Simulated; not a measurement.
# PtCoF6, r2SCAN +U: a self-consistent calculation at fixed positions

Program: an electronic-structure code (development build), plane waves with its own PAW datasets. The cell is strained, with displaced atoms. It was generated, and needn't be a real material.

## Input

Lengths are in Å, energies in eV and positions fractional. Keys for the starting density, mixing and convergence are left out.

```yaml
crystal:
  lattice:
    - [4.962742, -0.002145, -0.041957]
    - [-2.483229, 4.31234, 0.011514]
    - [-0.03739, -2.884237, 4.575395]
  atoms:
    - { symbol: Pt, position: [0.00591, 0.04239, 0.012946] }
    - { symbol: Co, position: [0.459418, 0.938655, 0.53416] }
    - { symbol: F, position: [0.267111, 0.917662, 0.734979] }
    - { symbol: F, position: [0.894273, 0.132727, 0.754889] }
    - { symbol: F, position: [0.694088, 0.523931, 0.78279] }
    - { symbol: F, position: [0.750797, 0.119899, 0.270681] }
    - { symbol: F, position: [0.184651, 0.876036, 0.268827] }
    - { symbol: F, position: [0.320608, 0.44096, 0.218721] }
kpoints:
  mp_grid: { grid: [5, 5, 4], shift: [0.5, 0.0, 0.0] }
magnetization:
  spin_polarized: true
scf:
  occupations: { method: fermi_dirac }
hamiltonian:
  pseudopotentials: { kind: paw }
  xc: r2scan
  hubbard:
    projectors: all-electron-ortho-atomic
    sites: [{ species: Co, l: d, u_eff: 5.78 }]
basis:
  ecutwfc: 500
```

## Result

- Free energy: -22514.6656 eV per cell, -2814.3332 eV per atom (its zero depends on the PAW datasets)
- Energy extrapolated to zero smearing: -22514.6645 eV per cell
- Valence electrons: 77
- k-points at the start of the run: 51
- Spin: collinear
- Total spin moment of the cell: about 3.0 μB

Electrons near each atom are the smooth valence density's integral over a sphere (radii in Å: Pt 1.40, Co 1.39, F 0.96). The spheres may overlap, only waves up to 11 Å⁻¹ are summed, and the values aren't ionic charges. The spin moments are the program's own, from other spheres that don't overlap.

| Atom | Electrons | Spin moment, μB |
|---|---|---|
| Pt 1 | 18.76 | 0.05 |
| Co 2 | 18.97 | 2.10 |
| F 3 | 7.16 | 0.04 |
| F 4 | 6.85 | 0.03 |
| F 5 | 6.81 | 0.01 |
| F 6 | 6.73 | 0.03 |
| F 7 | 6.78 | 0.03 |
| F 8 | 7.25 | 0.03 |

Eigenvalues of the Hubbard occupation matrices (spin up; spin down):

- Co 2 3d: 0.93 0.98 0.99 0.99 1.00; 0.07 0.08 0.16 0.97 0.99

Long-wave Fourier components of the smooth valence density, as the integral over the cell of the density times exp(-iG·r), in electrons:

| h k l | d, Å | Re | Im |
|---|---|---|---|
| 0 0 1 | 4.569 | 0.30 | 2.00 |
| 1 -1 0 | 4.120 | -3.21 | 3.37 |
| 0 1 -1 | 4.118 | -1.05 | -11.1 |
| 1 0 0 | 4.082 | 1.49 | -5.52 |
| 1 0 -1 | 3.670 | 31.3 | 5.22 |
| 0 1 0 | 3.642 | 30.4 | -0.70 |
| 1 -1 1 | 3.624 | 33.9 | -0.51 |
| 1 -1 -1 | 2.697 | 17.1 | 2.90 |
| 0 1 -2 | 2.688 | 12.0 | 8.77 |
| 1 0 1 | 2.658 | 13.2 | 1.80 |
| 1 -2 1 | 2.488 | 7.58 | -0.04 |
| 1 1 -1 | 2.486 | -1.20 | 7.21 |
| 2 -1 0 | 2.481 | 9.67 | 5.97 |
| 1 0 -2 | 2.329 | 2.65 | -5.50 |

This state isn't known to be the ground state.
